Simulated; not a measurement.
# AuCs2Cl6Na, a composed functional: a self-consistent calculation at fixed positions

Program: an electronic-structure code (development build), plane waves with its own PAW datasets. The cell is a known structure type with other elements put in, then strained and with its atoms displaced. It was generated, and needn't be a real material.

## Input

Lengths are in Å, energies in eV and positions fractional. Keys for the starting density, mixing and convergence are left out.

```yaml
crystal:
  lattice:
    - [-0.208378, 5.317481, 5.384874]
    - [5.131232, -0.072214, 5.24871]
    - [5.07945, 5.129535, -0.020432]
  atoms:
    - { symbol: Au, position: [0.490367, 0.508044, 0.49779] }
    - { symbol: Cs, position: [0.247025, 0.267774, 0.258308] }
    - { symbol: Cs, position: [0.75404, 0.737853, 0.757274] }
    - { symbol: Cl, position: [0.734988, 0.26975, 0.262294] }
    - { symbol: Cl, position: [0.26915, 0.73087, 0.255902] }
    - { symbol: Cl, position: [0.266974, 0.735452, 0.730869] }
    - { symbol: Cl, position: [0.731612, 0.272187, 0.73371] }
    - { symbol: Cl, position: [0.245447, 0.266389, 0.755049] }
    - { symbol: Cl, position: [0.743898, 0.73506, 0.2597] }
    - { symbol: Na, position: [0.000982, 0.992345, 0.006014] }
kpoints:
  mp_grid: { grid: [2, 2, 2], shift: [0, 0, 0] }
magnetization:
  spin_polarized: false
scf:
  occupations: { method: fermi_dirac }
hamiltonian:
  pseudopotentials: { kind: paw }
  xc: { exchange: pbesol, correlation: pbesol, exx: { coeff: 0.354 } }
basis:
  ecutwfc: 420
```

## Result

The hybrid ran on the mesh above. Its free energy and density were then corrected to a 3×3×3 mesh, by adding the change that a PBEsol run showed between the two meshes.

- Free energy: -32224.4910 eV per cell, -3222.4491 eV per atom (its zero depends on the PAW datasets)
- Valence electrons: 88
- k-points at the start of the run: 8
- Spin: not polarised

Electrons near each atom are the smooth valence density's integral over a sphere (radii in Å: Au 1.40, Cs 1.40, Cl 1.28, Na 1.40). The spheres may overlap, only waves up to 11 Å⁻¹ are summed, and the values aren't ionic charges.

| Atom | Electrons |
|---|---|
| Au 1 | 17.70 |
| Cs 2 | 6.68 |
| Cs 3 | 6.68 |
| Cl 4 | 6.17 |
| Cl 5 | 6.21 |
| Cl 6 | 6.19 |
| Cl 7 | 6.17 |
| Cl 8 | 6.24 |
| Cl 9 | 6.25 |
| Na 10 | 8.25 |

Long-wave Fourier components of the smooth valence density, as its integral over the cell times exp(-iG·r), in electrons:

| h k l | d, Å | Re | Im |
|---|---|---|---|
| 1 0 0 | 6.285 | -11.0 | -1.02 |
| 0 1 0 | 6.074 | -13.7 | 1.25 |
| 0 0 1 | 5.991 | -10.7 | -0.57 |
| 1 1 1 | 5.959 | -10.4 | -0.42 |
| 1 1 0 | 5.324 | 22.6 | 0.02 |
| 1 0 1 | 5.254 | 23.2 | 1.15 |
| 0 1 1 | 5.203 | 23.3 | -0.09 |
| 1 -1 0 | 3.791 | 20.8 | 1.45 |
| 2 1 1 | 3.779 | 20.1 | 0.12 |
| 1 0 -1 | 3.776 | 20.3 | 0.46 |
| 0 1 -1 | 3.701 | 19.9 | -0.33 |
| 1 2 1 | 3.669 | 19.9 | -0.27 |
| 1 1 2 | 3.609 | 20.1 | -1.92 |
| 2 1 0 | 3.260 | -5.90 | -0.55 |

This state isn't known to be the ground state.
